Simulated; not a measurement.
# O4Na2Cu2, PBE +U: a self-consistent calculation at fixed positions

Program: an electronic-structure code (development build), plane waves with its own PAW datasets. The cell matches entry 1527508 of the Crystallography Open Database, at 1.035 times its volume per atom.

## Input

Lengths are in Å, energies in eV and positions fractional. Keys for the starting density, mixing and convergence are left out.

```yaml
crystal:
  lattice:
    - [2.77931308, 0.0, 0.0]
    - [-4.16933373, 5.30589882, 0.0]
    - [-2.78230681, -0.06790505, 6.42609954]
  atoms:
    - { symbol: O, position: [0.805, 0.23, 0.46] }
    - { symbol: O, position: [0.805, 0.23, 0.96] }
    - { symbol: O, position: [0.195, 0.77, 0.04] }
    - { symbol: O, position: [0.195, 0.77, 0.54] }
    - { symbol: Na, position: [0.5, 0.5, 0.25] }
    - { symbol: Na, position: [0.5, 0.5, 0.75] }
    - { symbol: Cu, position: [0.0, 0.0, 0.0] }
    - { symbol: Cu, position: [0.0, 0.0, 0.5] }
kpoints:
  mp_grid: { grid: [8, 4, 3], shift: [0.5, 0.0, 0.5] }
magnetization:
  spin_polarized: true
scf:
  occupations: { method: fermi_dirac }
hamiltonian:
  pseudopotentials: { kind: paw }
  xc: pbe
  hubbard:
    projectors: all-electron-ortho-atomic
    sites: [{ species: Cu, l: d, u_eff: 3.39 }]
basis:
  ecutwfc: 420
```

## Result

- Free energy: -18489.0832 eV per cell, -2311.1354 eV per atom (its zero depends on the PAW datasets)
- Energy extrapolated to zero smearing: -18489.0789 eV per cell
- Valence electrons: 80
- k-points at the start of the run: 48
- Spin: collinear, with every site's spin moment under 0.01 μB

Electrons near each atom are the smooth valence density's integral over a sphere (radii in Å: O 0.95, Na 1.40, Cu 1.40). The spheres may overlap, only waves up to 11 Å⁻¹ are summed, and the values aren't ionic charges.

| Atom | Electrons |
|---|---|
| O 1 | 5.61 |
| O 2 | 5.61 |
| O 3 | 5.61 |
| O 4 | 5.61 |
| Na 5 | 8.46 |
| Na 6 | 8.46 |
| Cu 7 | 19.53 |
| Cu 8 | 19.53 |

Long-wave Fourier components of the smooth valence density, as its integral over the cell times exp(-iG·r), in electrons:

| h k l | d, Å | Re | Im |
|---|---|---|---|
| 0 1 0 | 5.306 | 21.1 | 0.00 |
| 0 0 2 | 3.213 | 32.1 | 0.00 |
| 0 1 -2 | 2.761 | 34.3 | 0.00 |
| 0 1 2 | 2.736 | 50.0 | 0.00 |
| 0 2 0 | 2.653 | 23.8 | 0.00 |
| 1 -1 -2 | 2.483 | 5.30 | 0.00 |
| 1 -2 0 | 2.482 | 5.30 | 0.00 |
| 1 -2 -2 | 2.478 | 24.7 | 0.00 |
| 1 -1 0 | 2.478 | 24.7 | 0.00 |
| 1 0 -2 | 2.073 | 43.9 | 0.00 |
| 1 -3 0 | 2.073 | 43.9 | 0.00 |
| 1 -3 -2 | 2.065 | 16.7 | 0.00 |
| 1 0 0 | 2.065 | 16.7 | 0.00 |
| 0 2 -2 | 2.056 | 0.36 | 0.00 |

This state isn't known to be the ground state.
